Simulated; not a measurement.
# BTa4Se8, r2SCAN: a self-consistent calculation at fixed positions

Program: an electronic-structure code (development build), plane waves with its own PAW datasets. The cell is a known structure type with other elements put in, at an estimated volume. It was generated, and needn't be a real material.

## Input

Lengths are in Å, energies in eV and positions fractional. Keys for the starting density, mixing and convergence are left out.

```yaml
crystal:
  lattice:
    - [0.0, 5.107324, 5.107324]
    - [5.107324, 0.0, 5.107324]
    - [5.107324, 5.107324, 0.0]
  atoms:
    - { symbol: B, position: [0.0, 0.0, 0.0] }
    - { symbol: Ta, position: [0.60247, 0.60247, 0.60247] }
    - { symbol: Ta, position: [0.19259, 0.60247, 0.60247] }
    - { symbol: Ta, position: [0.60247, 0.60247, 0.19259] }
    - { symbol: Ta, position: [0.60247, 0.19259, 0.60247] }
    - { symbol: Se, position: [0.3643, 0.3643, 0.3643] }
    - { symbol: Se, position: [0.9071, 0.3643, 0.3643] }
    - { symbol: Se, position: [0.3643, 0.3643, 0.9071] }
    - { symbol: Se, position: [0.3643, 0.9071, 0.3643] }
    - { symbol: Se, position: [0.8646, 0.8646, 0.8646] }
    - { symbol: Se, position: [0.4062, 0.8646, 0.8646] }
    - { symbol: Se, position: [0.8646, 0.8646, 0.4062] }
    - { symbol: Se, position: [0.8646, 0.4062, 0.8646] }
kpoints:
  mp_grid: { grid: [3, 3, 3], shift: [0.0, 0.0, 0.0] }
magnetization:
  spin_polarized: false
scf:
  occupations: { method: fermi_dirac }
  lower_state_search: "off"
hamiltonian:
  pseudopotentials: { kind: paw }
  xc: r2scan
basis:
  ecutwfc: 500
```

## Result

- Free energy: -83766.9741 eV per cell, -6443.6134 eV per atom (its zero depends on the PAW datasets)
- Energy extrapolated to zero smearing: -83766.8881 eV per cell
- Valence electrons: 183
- k-points at the start of the run: 4
- Spin: not polarised

Electrons near each atom are the smooth valence density's integral over a sphere (radii in Å: B 1.15, Ta 1.40, Se 1.40). The spheres may overlap, only waves up to 11 Å⁻¹ are summed, and the values aren't ionic charges.

| Atom | Electrons |
|---|---|
| B 1 | 2.17 |
| Ta 2 | 11.43 |
| Ta 3 | 11.43 |
| Ta 4 | 11.43 |
| Ta 5 | 11.43 |
| Se 6 | 15.36 |
| Se 7 | 15.36 |
| Se 8 | 15.36 |
| Se 9 | 15.36 |
| Se 10 | 15.12 |
| Se 11 | 15.12 |
| Se 12 | 15.12 |
| Se 13 | 15.12 |

Long-wave Fourier components of the smooth valence density, as its integral over the cell times exp(-iG·r), in electrons:

| h k l | d, Å | Re | Im |
|---|---|---|---|
| 0 0 1 | 5.897 | -19.4 | 8.99 |
| 0 1 0 | 5.897 | -19.4 | 8.99 |
| 1 0 0 | 5.897 | -19.4 | 8.99 |
| 1 1 1 | 5.897 | -19.4 | -8.99 |
| 0 1 1 | 5.107 | -1.10 | 0.00 |
| 1 0 1 | 5.107 | -1.10 | 0.00 |
| 1 1 0 | 5.107 | -1.10 | 0.00 |
| 0 1 -1 | 3.611 | 5.67 | 0.00 |
| 1 0 -1 | 3.611 | 5.67 | 0.00 |
| 1 1 2 | 3.611 | 5.67 | 0.00 |
| 1 2 1 | 3.611 | 5.67 | 0.00 |
| 1 -1 0 | 3.611 | 5.67 | 0.00 |
| 2 1 1 | 3.611 | 5.67 | 0.00 |
| 0 1 2 | 3.080 | 7.25 | 9.13 |

This state isn't known to be the ground state.
